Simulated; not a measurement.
# VO2Li, a composed functional: a self-consistent calculation at fixed positions

Program: an electronic-structure code (development build), plane waves with its own PAW datasets. The cell matches entry 1529719 of the Crystallography Open Database, at 1.031 times its volume per atom.

## Input

Lengths are in Å, energies in eV and positions fractional. Keys for the starting density, mixing and convergence are left out.

```yaml
crystal:
  lattice:
    - [2.866398, 0.0, 0.0]
    - [-1.433199, 2.48238, 0.0]
    - [-1.433199, 0.82746, 4.974973]
  atoms:
    - { symbol: V, position: [0.5, 0.5, 0.5] }
    - { symbol: O, position: [0.2418, 0.7582, 0.7254] }
    - { symbol: O, position: [0.7582, 0.2418, 0.2746] }
    - { symbol: Li, position: [0.0, 0.0, 0.0] }
kpoints:
  mp_grid: { grid: [7, 7, 4], shift: [0.5, 0.5, 0.0] }
magnetization:
  spin_polarized: false
scf:
  occupations: { method: fermi_dirac, width: 0.1243 }
  lower_state_search: "off"
hamiltonian:
  pseudopotentials: { kind: paw }
  xc: { exchange: r2scan, correlation: pbe }
basis:
  ecutwfc: 500
```

## Result

- Free energy: -4263.6909 eV per cell, -1065.9227 eV per atom (its zero depends on the PAW datasets)
- Energy extrapolated to zero smearing: -4263.6326 eV per cell
- Valence electrons: 28
- k-points at the start of the run: 60
- Spin: not polarised

Electrons near each atom are the smooth valence density's integral over a sphere (radii in Å: V 1.40, O 0.95, Li 1.40). The spheres may overlap, only waves up to 11 Å⁻¹ are summed, and the values aren't ionic charges.

| Atom | Electrons |
|---|---|
| V 1 | 13.09 |
| O 2 | 5.82 |
| O 3 | 5.82 |
| Li 4 | 3.22 |

Long-wave Fourier components of the smooth valence density, as its integral over the cell times exp(-iG·r), in electrons:

| h k l | d, Å | Re | Im |
|---|---|---|---|
| 0 0 1 | 4.975 | -9.98 | 0.00 |
| 0 0 2 | 2.487 | 1.32 | 0.00 |
| 0 1 0 | 2.449 | -4.97 | 0.00 |
| 1 0 0 | 2.449 | -4.97 | 0.00 |
| 1 -1 -1 | 2.449 | -4.97 | 0.00 |
| 0 1 1 | 2.356 | 1.04 | 0.00 |
| 1 0 -1 | 2.356 | 1.04 | 0.00 |
| 1 -1 0 | 2.356 | 1.04 | 0.00 |
| 0 1 -1 | 2.067 | 13.7 | 0.00 |
| 1 0 1 | 2.067 | 13.7 | 0.00 |
| 1 -1 -2 | 2.067 | 13.7 | 0.00 |
| 0 1 2 | 1.909 | -2.51 | 0.00 |
| 1 0 -2 | 1.909 | -2.51 | 0.00 |
| 1 -1 1 | 1.909 | -2.51 | 0.00 |

This state isn't known to be the ground state.
